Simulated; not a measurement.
# Eu2Se6Gd2, a composed functional: a self-consistent calculation at fixed positions

Program: an electronic-structure code (development build), plane waves with its own PAW datasets. The cell is a known structure type with other elements put in, at an estimated volume. It was generated, and needn't be a real material.

## Input

Lengths are in Å, energies in eV and positions fractional. Keys for the starting density, mixing and convergence are left out.

```yaml
crystal:
  lattice:
    - [4.10640446, 0.0, 0.0]
    - [2.05320223, -6.61922203, 0.0]
    - [0.0, 0.0, -10.04156321]
  atoms:
    - { symbol: Eu, position: [0.74759, 0.50482, 0.75] }
    - { symbol: Eu, position: [0.25241, 0.49518, 0.25] }
    - { symbol: Se, position: [0.0831, 0.8338, 0.75] }
    - { symbol: Se, position: [0.9169, 0.1662, 0.25] }
    - { symbol: Gd, position: [0.0, 0.0, 0.0] }
    - { symbol: Gd, position: [0.0, 0.0, 0.5] }
    - { symbol: Se, position: [0.35719, 0.28562, 0.9393] }
    - { symbol: Se, position: [0.64281, 0.71438, 0.4393] }
    - { symbol: Se, position: [0.64281, 0.71438, 0.0607] }
    - { symbol: Se, position: [0.35719, 0.28562, 0.5607] }
kpoints:
  mp_grid: { grid: [5, 3, 2], shift: [0.0, 0.0, 0.0] }
magnetization:
  spin_polarized: false
scf:
  occupations: { method: fermi_dirac, width: 0.1138 }
  lower_state_search: "off"
hamiltonian:
  pseudopotentials: { kind: paw }
  xc:
    exchange: { pbe: { weight: 1.0, kappa: 1.196, mu: 0.158 } }
    correlation: lyp
basis:
  ecutwfc: 420
```

## Result

- Free energy: -68512.9042 eV per cell, -6851.2904 eV per atom (its zero depends on the PAW datasets)
- Energy extrapolated to zero smearing: -68510.9779 eV per cell
- Valence electrons: 166
- k-points at the start of the run: 16
- Spin: not polarised

Electrons near each atom are the smooth valence density's integral over a sphere (radii in Å: Eu 1.40, Se 1.40, Gd 1.40). The spheres may overlap, only waves up to 11 Å⁻¹ are summed, and the values aren't ionic charges.

| Atom | Electrons |
|---|---|
| Eu 1 | 14.63 |
| Eu 2 | 14.63 |
| Se 3 | 15.14 |
| Se 4 | 15.14 |
| Gd 5 | 15.86 |
| Gd 6 | 15.86 |
| Se 7 | 15.05 |
| Se 8 | 15.05 |
| Se 9 | 15.05 |
| Se 10 | 15.05 |

Long-wave Fourier components of the smooth valence density, as its integral over the cell times exp(-iG·r), in electrons:

| h k l | d, Å | Re | Im |
|---|---|---|---|
| 0 1 0 | 6.619 | 3.87 | 0.00 |
| 0 1 1 | 5.527 | -4.81 | 0.00 |
| 0 1 -1 | 5.527 | 4.81 | 0.00 |
| 0 0 2 | 5.021 | 14.4 | 0.00 |
| 0 1 2 | 4.000 | 28.2 | 0.00 |
| 0 1 -2 | 4.000 | 28.2 | 0.00 |
| 1 0 0 | 3.922 | 15.3 | 0.00 |
| 1 1 0 | 3.922 | 15.3 | 0.00 |
| 1 0 1 | 3.653 | 4.23 | 0.00 |
| 1 0 -1 | 3.653 | -4.23 | 0.00 |
| 1 1 1 | 3.653 | -4.23 | 0.00 |
| 1 1 -1 | 3.653 | 4.23 | 0.00 |
| 0 2 0 | 3.310 | -9.89 | 0.00 |
| 0 2 1 | 3.143 | -25.6 | 0.00 |

This state isn't known to be the ground state.
